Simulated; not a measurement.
# S3Mo, LDA with spin-orbit coupling: a self-consistent calculation at fixed positions

Program: an electronic-structure code (development build), plane waves with its own PAW datasets. The cell is a known structure type with other elements put in, then strained and with its atoms displaced. It was generated, and needn't be a real material.

## Input

Lengths are in Å, energies in eV and positions fractional. Keys for the starting density, mixing and convergence are left out.

```yaml
crystal:
  lattice:
    - [4.528076, 0.003606, 0.000576]
    - [0.003606, 4.530821, 0.00426]
    - [0.000576, 0.00426, 4.532493]
  atoms:
    - { symbol: S, position: [0.458552, 0.038704, 0.992119] }
    - { symbol: S, position: [0.017709, 0.474898, 0.051652] }
    - { symbol: S, position: [0.016496, 0.981783, 0.509208] }
    - { symbol: Mo, position: [0.001145, 0.003144, 0.984846], spin: 2, spin_axis: [0.00013, 0.00094, 1.0] }
kpoints:
  mp_grid: { grid: [4, 4, 4], shift: [0.5, 0.0, 0.0] }
magnetization:
  noncollinear: true
  spin_orbit: true
scf:
  occupations: { method: methfessel_paxton, width: 0.2123 }
hamiltonian:
  pseudopotentials: { kind: paw_fr }
  xc: lda
basis:
  ecutwfc: 420
```

## Result

- Free energy: -7451.8353 eV per cell, -1862.9588 eV per atom (its zero depends on the PAW datasets)
- Energy extrapolated to zero smearing: -7451.8374 eV per cell
- Valence electrons: 32
- k-points at the start of the run: 64
- Spin: spinor wavefunctions, with every site's spin moment under 0.01 μB

Electrons near each atom are the smooth valence density's integral over a sphere (radii in Å: S 1.32, Mo 1.40). The spheres may overlap, only waves up to 11 Å⁻¹ are summed, and the values aren't ionic charges.

| Atom | Electrons |
|---|---|
| S 1 | 5.55 |
| S 2 | 5.45 |
| S 3 | 5.46 |
| Mo 4 | 13.43 |

Long-wave Fourier components of the smooth valence density, as its integral over the cell times exp(-iG·r), in electrons:

| h k l | d, Å | Re | Im |
|---|---|---|---|
| 0 0 1 | 4.532 | 14.3 | 0.17 |
| 0 1 0 | 4.531 | 14.4 | -1.39 |
| 1 0 0 | 4.528 | 14.6 | -2.03 |
| 0 1 1 | 3.207 | 5.28 | 0.38 |
| 1 1 0 | 3.205 | 5.30 | -0.51 |
| 1 0 1 | 3.204 | 5.17 | -0.90 |
| 1 0 -1 | 3.203 | 5.25 | -0.83 |
| 0 1 -1 | 3.201 | 5.48 | -3.63 |
| 1 -1 0 | 3.200 | 5.67 | -1.13 |
| 1 1 1 | 2.619 | 0.71 | 0.84 |
| 1 -1 -1 | 2.616 | 0.85 | -1.27 |
| 1 1 -1 | 2.615 | 0.75 | -1.77 |
| 1 -1 1 | 2.613 | 1.33 | 1.32 |
| 0 0 2 | 2.266 | 8.94 | 0.15 |

This state isn't known to be the ground state.
